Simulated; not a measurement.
# Pt2Sc6B8, r2SCAN: a self-consistent calculation at fixed positions

Program: an electronic-structure code (development build), plane waves with its own PAW datasets. The cell is a known structure type with other elements put in, at an estimated volume. It was generated, and needn't be a real material.

## Input

Lengths are in Å, energies in eV and positions fractional. Keys for the starting density, mixing and convergence are left out.

```yaml
crystal:
  lattice:
    - [5.575691, 0.0, 0.0]
    - [2.787846, -6.035561, 0.0]
    - [1.388926, 0.0, -5.404417]
  atoms:
    - { symbol: Pt, position: [0.25683, 0.0, 0.74103] }
    - { symbol: Pt, position: [0.74317, 0.0, 0.25897] }
    - { symbol: Sc, position: [0.75256, 0.0, 0.754] }
    - { symbol: Sc, position: [0.24744, 0.0, 0.246] }
    - { symbol: Sc, position: [0.18784, 0.62432, 0.0] }
    - { symbol: Sc, position: [0.81216, 0.37568, 0.0] }
    - { symbol: Sc, position: [0.31155, 0.3769, 0.5] }
    - { symbol: Sc, position: [0.68845, 0.6231, 0.5] }
    - { symbol: B, position: [0.5413, 0.7514, 0.9183] }
    - { symbol: B, position: [0.7073, 0.7514, 0.0817] }
    - { symbol: B, position: [0.4587, 0.2486, 0.0817] }
    - { symbol: B, position: [0.2927, 0.2486, 0.9183] }
    - { symbol: B, position: [0.207, 0.7524, 0.5827] }
    - { symbol: B, position: [0.0406, 0.7524, 0.4173] }
    - { symbol: B, position: [0.793, 0.2476, 0.4173] }
    - { symbol: B, position: [0.9594, 0.2476, 0.5827] }
kpoints:
  mp_grid: { grid: [4, 3, 4], shift: [0.0, 0.0, 0.5] }
magnetization:
  spin_polarized: false
scf:
  occupations: { method: gaussian, width: 0.0126 }
  lower_state_search: "off"
hamiltonian:
  pseudopotentials: { kind: paw }
  xc: r2scan
basis:
  ecutwfc: 500
```

## Result

- Free energy: -39174.4654 eV per cell, -2448.4041 eV per atom (its zero depends on the PAW datasets)
- Energy extrapolated to zero smearing: -39174.4651 eV per cell
- Valence electrons: 126
- k-points at the start of the run: 24
- Spin: not polarised

Electrons near each atom are the smooth valence density's integral over a sphere (radii in Å: Pt 1.40, Sc 1.40, B 1.15). The spheres may overlap, only waves up to 11 Å⁻¹ are summed, and the values aren't ionic charges.

| Atom | Electrons |
|---|---|
| Pt 1 | 17.70 |
| Pt 2 | 17.70 |
| Sc 3 | 10.12 |
| Sc 4 | 10.12 |
| Sc 5 | 9.93 |
| Sc 6 | 9.93 |
| Sc 7 | 9.94 |
| Sc 8 | 9.94 |
| B 9 | 3.54 |
| B 10 | 3.54 |
| B 11 | 3.54 |
| B 12 | 3.54 |
| B 13 | 3.55 |
| B 14 | 3.55 |
| B 15 | 3.55 |
| B 16 | 3.55 |

Long-wave Fourier components of the smooth valence density, as its integral over the cell times exp(-iG·r), in electrons:

| h k l | d, Å | Re | Im |
|---|---|---|---|
| 0 1 0 | 6.036 | 23.7 | 0.00 |
| 0 0 1 | 5.404 | -1.23 | 0.00 |
| 1 1 0 | 4.929 | -0.91 | 0.00 |
| 1 0 0 | 4.929 | -0.91 | 0.00 |
| 1 0 1 | 4.140 | 17.3 | 0.00 |
| 1 1 1 | 4.140 | 17.3 | 0.00 |
| 0 1 1 | 4.026 | -1.08 | 0.00 |
| 0 1 -1 | 4.026 | -1.08 | 0.00 |
| 1 0 -1 | 3.289 | -8.87 | 0.00 |
| 1 1 -1 | 3.289 | -8.87 | 0.00 |
| 1 2 0 | 3.227 | -0.79 | 0.00 |
| 1 -1 0 | 3.227 | -0.79 | 0.00 |
| 0 2 0 | 3.018 | 23.1 | 0.00 |
| 1 2 1 | 2.972 | -10.1 | 0.00 |

This state isn't known to be the ground state.
